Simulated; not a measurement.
# I2As8O12K2, a composed functional: a self-consistent calculation at fixed positions

Program: an electronic-structure code (development build), plane waves with its own PAW datasets. The cell is a crystal's, with a point defect. It was generated, and needn't be a real material. It carries a charge of -2 e.

## Input

Lengths are in Å, energies in eV and positions fractional. Keys for the starting density, mixing and convergence are left out.

```yaml
crystal:
  lattice:
    - [8.013896, 4.746084, -0.108759]
    - [-2.684091, 4.768241, -0.016717]
    - [2.584938, 4.677454, 9.298148]
  atoms:
    - { symbol: I, position: [0.979314, 0.997959, 0.009799] }
    - { symbol: I, position: [0.499286, 0.49756, 0.999432] }
    - { symbol: As, position: [0.08202, 0.405932, 0.208238] }
    - { symbol: As, position: [0.563428, 0.909288, 0.198853] }
    - { symbol: O, position: [0.22214, 0.884924, 0.203447] }
    - { symbol: As, position: [0.727013, 0.38308, 0.218253] }
    - { symbol: As, position: [0.277264, 0.634647, 0.768481] }
    - { symbol: As, position: [0.77042, 0.116481, 0.806806] }
    - { symbol: As, position: [0.428406, 0.11003, 0.786884] }
    - { symbol: As, position: [0.937363, 0.612362, 0.794257] }
    - { symbol: O, position: [0.11316, 0.606731, 0.326437] }
    - { symbol: O, position: [0.597267, 0.097842, 0.315762] }
    - { symbol: O, position: [0.093233, 0.09261, 0.325898] }
    - { symbol: As, position: [0.594823, 0.565667, 0.335603] }
    - { symbol: O, position: [0.336491, 0.816975, 0.32922] }
    - { symbol: O, position: [0.845141, 0.35117, 0.321311] }
    - { symbol: O, position: [0.173985, 0.685245, 0.675411] }
    - { symbol: O, position: [0.65757, 0.150546, 0.671699] }
    - { symbol: O, position: [0.418212, 0.39492, 0.6797] }
    - { symbol: O, position: [0.913023, 0.9306, 0.672096] }
    - { symbol: O, position: [0.419483, 0.905963, 0.6762] }
    - { symbol: O, position: [0.911213, 0.424955, 0.685457] }
    - { symbol: K, position: [0.249518, 0.23503, 0.502592] }
    - { symbol: K, position: [0.746532, 0.73249, 0.506128] }
kpoints:
  mp_grid: { grid: [2, 4, 2], shift: [0.0, 0.5, 0.5] }
magnetization:
  spin_polarized: false
scf:
  occupations: { method: gaussian, width: 0.0144 }
  lower_state_search: "off"
hamiltonian:
  pseudopotentials: { kind: paw }
  xc:
    exchange: { pbe: { weight: 1.0, kappa: 0.877, mu: 0.2393 } }
    correlation: pbe
total_charge: -2
basis:
  ecutwfc: 420
```

## Result

- Free energy: -63888.8214 eV per cell, -2662.0342 eV per atom (its zero depends on the PAW datasets)
- Energy extrapolated to zero smearing: -63888.8214 eV per cell
- Valence electrons: 246
- k-points at the start of the run: 8
- Spin: not polarised

Electrons near each atom are the smooth valence density's integral over a sphere (radii in Å: I 1.40, As 1.40, O 0.95, K 1.40). The spheres may overlap, only waves up to 11 Å⁻¹ are summed, and the values aren't ionic charges.

| Atom | Electrons |
|---|---|
| I 1 | 15.12 |
| I 2 | 15.12 |
| As 3 | 14.25 |
| As 4 | 14.46 |
| O 5 | 5.27 |
| As 6 | 15.81 |
| As 7 | 15.47 |
| As 8 | 14.03 |
| As 9 | 14.98 |
| As 10 | 14.35 |
| O 11 | 5.44 |
| O 12 | 5.75 |
| O 13 | 5.49 |
| As 14 | 15.37 |
| O 15 | 5.44 |
| O 16 | 5.67 |
| O 17 | 5.86 |
| O 18 | 5.58 |
| O 19 | 5.80 |
| O 20 | 5.59 |
| O 21 | 5.79 |
| O 22 | 5.68 |
| K 23 | 7.81 |
| K 24 | 7.82 |

Long-wave Fourier components of the smooth valence density, as the integral over the cell of the density times exp(-iG·r), in electrons:

| h k l | d, Å | Re | Im |
|---|---|---|---|
| 0 0 1 | 9.359 | 5.80 | 0.26 |
| 1 0 0 | 8.414 | -10.1 | 12.3 |
| 1 0 1 | 8.259 | 15.6 | 9.49 |
| 0 1 0 | 5.259 | -10.9 | -0.92 |
| 0 1 1 | 5.243 | 0.61 | 8.90 |
| 1 0 -1 | 5.239 | -6.69 | -0.78 |
| 1 0 2 | 5.128 | -1.02 | -5.87 |
| 1 1 1 | 4.762 | -28.1 | 9.01 |
| 0 0 2 | 4.679 | -79.1 | 6.32 |
| 1 -1 0 | 4.672 | -21.4 | 2.20 |
| 2 0 1 | 4.655 | -37.0 | 2.42 |
| 1 1 0 | 4.274 | 14.3 | 1.80 |
| 1 1 2 | 4.216 | 20.3 | 5.65 |
| 2 0 0 | 4.207 | 13.3 | -3.67 |

This state isn't known to be the ground state.
